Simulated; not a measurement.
# Br2CH2, PBE: a self-consistent calculation at fixed positions

Program: an electronic-structure code (development build), plane waves with its own PAW datasets. The cell is a known structure type with other elements put in, then strained and with its atoms displaced. It was generated, and needn't be a real material.

## Input

Lengths are in Å, energies in eV and positions fractional. Keys for the starting density, mixing and convergence are left out.

```yaml
crystal:
  lattice:
    - [-3.314396, 0.001439, 2.155273]
    - [3.314609, -0.010563, 2.1556]
    - [-0.010622, 5.938913, 2.142872]
  atoms:
    - { symbol: Br, position: [0.107508, 0.110449, 0.27405] }
    - { symbol: Br, position: [0.371081, 0.35657, 0.722795] }
    - { symbol: C, position: [0.987063, 0.942064, 0.000323] }
    - { symbol: H, position: [0.757974, 0.011463, 0.979112] }
    - { symbol: H, position: [0.996174, 0.767841, 0.002895] }
kpoints:
  mp_grid: { grid: [5, 5, 3], shift: [0.5, 0.5, 0.0] }
magnetization:
  spin_polarized: false
scf:
  occupations: { method: fermi_dirac }
  lower_state_search: "off"
hamiltonian:
  pseudopotentials: { kind: paw }
  xc: pbe
basis:
  ecutwfc: 420
```

## Result

- Free energy: -5843.1023 eV per cell, -1168.6205 eV per atom (its zero depends on the PAW datasets)
- Energy extrapolated to zero smearing: -5843.1023 eV per cell
- Valence electrons: 20
- k-points at the start of the run: 38
- Spin: not polarised

Electrons near each atom are the smooth valence density's integral over a sphere (radii in Å: Br 1.40, C 1.06, H 0.66). The spheres may overlap, only waves up to 11 Å⁻¹ are summed, and the values aren't ionic charges.

| Atom | Electrons |
|---|---|
| Br 1 | 6.08 |
| Br 2 | 6.12 |
| C 3 | 4.53 |
| H 4 | 0.89 |
| H 5 | 1.54 |

Long-wave Fourier components of the smooth valence density, as its integral over the cell times exp(-iG·r), in electrons:

| h k l | d, Å | Re | Im |
|---|---|---|---|
| 0 0 1 | 5.943 | 3.34 | 0.07 |
| 0 1 0 | 3.463 | 3.73 | -3.40 |
| 1 0 0 | 3.459 | 3.68 | -3.82 |
| 1 0 1 | 3.456 | 3.60 | -3.43 |
| 0 1 1 | 3.453 | 3.64 | -2.33 |
| 1 -1 0 | 3.314 | 9.04 | -0.98 |
| 0 0 2 | 2.972 | -1.86 | 0.00 |
| 1 -1 1 | 2.899 | 1.74 | -0.60 |
| 1 -1 -1 | 2.890 | 1.35 | -0.58 |
| 0 1 -1 | 2.678 | 2.09 | 4.91 |
| 1 0 -1 | 2.672 | 2.49 | 4.49 |
| 1 0 2 | 2.668 | 2.18 | 4.62 |
| 0 1 2 | 2.663 | 2.00 | 5.48 |
| 1 -1 2 | 2.217 | -0.92 | -0.49 |

This state isn't known to be the ground state.
